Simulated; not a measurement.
# ScF6Rb2KMg2RuCl6, PBE: a self-consistent calculation at fixed positions

Program: an electronic-structure code (development build), plane waves with its own PAW datasets. The cell is a stack of two films. It was generated, and needn't be a real material.

## Input

Lengths are in Å, energies in eV and positions fractional. Keys for the starting density, mixing and convergence are left out.

```yaml
crystal:
  lattice:
    - [6.455248, -0.119731, -0.17785]
    - [3.123934, 5.59291, -0.00252]
    - [-0.312861, 0.175512, 11.544623]
  atoms:
    - { symbol: Sc, position: [0.87677, 0.621252, 0.163933] }
    - { symbol: F, position: [0.175229, 0.473965, 0.262464] }
    - { symbol: F, position: [0.031139, 0.752638, 0.070457] }
    - { symbol: F, position: [0.592062, 0.748414, 0.071848] }
    - { symbol: F, position: [0.736187, 0.468746, 0.273309] }
    - { symbol: F, position: [0.738379, 0.897484, 0.271095] }
    - { symbol: F, position: [0.030146, 0.317634, 0.069797] }
    - { symbol: Rb, position: [0.2266, 0.92958, 0.28567] }
    - { symbol: Rb, position: [0.549823, 0.289115, 0.060117] }
    - { symbol: K, position: [0.554152, 0.255143, 0.399226] }
    - { symbol: Mg, position: [0.079377, 0.075829, 0.850553] }
    - { symbol: Mg, position: [0.410754, 0.405947, 0.616212] }
    - { symbol: Ru, position: [0.741421, 0.739164, 0.735678] }
    - { symbol: Cl, position: [0.046685, 0.580992, 0.840758] }
    - { symbol: Cl, position: [0.893624, 0.902574, 0.621227] }
    - { symbol: Cl, position: [0.419067, 0.896569, 0.618975] }
    - { symbol: Cl, position: [0.571485, 0.570612, 0.845325] }
    - { symbol: Cl, position: [0.579917, 0.056719, 0.85567] }
    - { symbol: Cl, position: [0.899585, 0.415567, 0.618887] }
kpoints:
  mp_grid: { grid: [3, 3, 2], shift: [0.5, 0.0, 0.0] }
magnetization:
  spin_polarized: false
scf:
  occupations: { method: fermi_dirac }
  lower_state_search: "off"
hamiltonian:
  pseudopotentials: { kind: paw }
  xc: pbe
basis:
  ecutwfc: 420
```

## Result

- Free energy: -31280.6668 eV per cell, -1646.3509 eV per atom (its zero depends on the PAW datasets)
- Energy extrapolated to zero smearing: -31280.5892 eV per cell
- Valence electrons: 158
- k-points at the start of the run: 10
- Spin: not polarised

Electrons near each atom are the smooth valence density's integral over a sphere (radii in Å: Sc 1.40, F 0.96, Rb 1.40, K 1.40, Mg 1.40, Ru 1.40, Cl 1.28). The spheres may overlap, only waves up to 11 Å⁻¹ are summed, and the values aren't ionic charges.

| Atom | Electrons |
|---|---|
| Sc 1 | 10.45 |
| F 2 | 6.72 |
| F 3 | 6.71 |
| F 4 | 6.73 |
| F 5 | 6.70 |
| F 6 | 6.71 |
| F 7 | 6.68 |
| Rb 8 | 7.43 |
| Rb 9 | 7.48 |
| K 10 | 7.87 |
| Mg 11 | 8.32 |
| Mg 12 | 8.53 |
| Ru 13 | 15.94 |
| Cl 14 | 6.46 |
| Cl 15 | 6.31 |
| Cl 16 | 6.32 |
| Cl 17 | 6.28 |
| Cl 18 | 6.30 |
| Cl 19 | 6.25 |

Long-wave Fourier components of the smooth valence density, as its integral over the cell times exp(-iG·r), in electrons:

| h k l | d, Å | Re | Im |
|---|---|---|---|
| 0 0 1 | 11.528 | 14.9 | 4.63 |
| 0 0 2 | 5.764 | -30.0 | -17.7 |
| 1 0 0 | 5.686 | 2.28 | 25.4 |
| 0 1 0 | 5.648 | -13.8 | 16.2 |
| 1 1 0 | 5.514 | -23.7 | 4.31 |
| 1 0 -1 | 5.230 | 16.7 | 8.49 |
| 0 1 1 | 5.131 | -9.29 | 15.5 |
| 1 1 -1 | 5.037 | -12.3 | -4.65 |
| 0 1 -1 | 5.015 | 2.93 | -1.01 |
| 1 0 1 | 4.978 | 9.11 | -2.33 |
| 1 1 1 | 4.914 | -2.93 | -8.77 |
| 1 0 -2 | 4.180 | -14.4 | -7.00 |
| 0 1 2 | 4.094 | 15.7 | -5.76 |
| 1 1 -2 | 4.049 | 15.8 | -7.83 |

This state isn't known to be the ground state.
